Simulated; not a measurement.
# Si2EuRu2, a composed functional: a self-consistent calculation at fixed positions

Program: an electronic-structure code (development build), plane waves with its own PAW datasets. The cell is a known structure type with other elements put in, at an estimated volume. It was generated, and needn't be a real material.

## Input

Lengths are in Å, energies in eV and positions fractional. Keys for the starting density, mixing and convergence are left out.

```yaml
crystal:
  lattice:
    - [0.0, 4.305236, 0.0]
    - [4.305236, 0.0, 0.0]
    - [2.152618, 2.152618, -5.012327]
  atoms:
    - { symbol: Si, position: [0.368, 0.368, 0.264] }
    - { symbol: Si, position: [0.632, 0.632, 0.736] }
    - { symbol: Eu, position: [0.0, 0.0, 0.0] }
    - { symbol: Ru, position: [0.75, 0.25, 0.5] }
    - { symbol: Ru, position: [0.25, 0.75, 0.5] }
kpoints:
  mp_grid: { grid: [5, 5, 4], shift: [0.5, 0.5, 0.5] }
magnetization:
  spin_polarized: false
scf:
  occupations: { method: fermi_dirac, width: 0.0302 }
  lower_state_search: "off"
hamiltonian:
  pseudopotentials: { kind: paw }
  xc:
    exchange: { pbe: { weight: 1.0, kappa: 0.819, mu: 0.1776 } }
    correlation: pbe
basis:
  ecutwfc: 420
```

## Result

- Free energy: -21670.0003 eV per cell, -4334.0001 eV per atom (its zero depends on the PAW datasets)
- Energy extrapolated to zero smearing: -21669.9339 eV per cell
- Valence electrons: 57
- k-points at the start of the run: 30
- Spin: not polarised

Electrons near each atom are the smooth valence density's integral over a sphere (radii in Å: Si 1.40, Eu 1.40, Ru 1.40). The spheres may overlap, only waves up to 11 Å⁻¹ are summed, and the values aren't ionic charges.

| Atom | Electrons |
|---|---|
| Si 1 | 3.64 |
| Si 2 | 3.64 |
| Eu 3 | 14.66 |
| Ru 4 | 15.23 |
| Ru 5 | 15.23 |

Long-wave Fourier components of the smooth valence density, as its integral over the cell times exp(-iG·r), in electrons:

| h k l | d, Å | Re | Im |
|---|---|---|---|
| 0 0 1 | 5.012 | -13.6 | 0.00 |
| 0 1 0 | 3.956 | 9.23 | 0.00 |
| 0 1 1 | 3.956 | 9.23 | 0.00 |
| 1 0 0 | 3.956 | 9.23 | 0.00 |
| 1 0 1 | 3.956 | 9.23 | 0.00 |
| 1 1 1 | 3.044 | -7.66 | 0.00 |
| 1 -1 0 | 3.044 | -7.66 | 0.00 |
| 0 1 2 | 2.640 | 9.54 | 0.00 |
| 0 1 -1 | 2.640 | 9.54 | 0.00 |
| 1 0 2 | 2.640 | 9.54 | 0.00 |
| 1 0 -1 | 2.640 | 9.54 | 0.00 |
| 1 1 0 | 2.602 | 24.8 | 0.00 |
| 1 1 2 | 2.602 | 24.8 | 0.00 |
| 1 -1 1 | 2.602 | 24.8 | 0.00 |

This state isn't known to be the ground state.
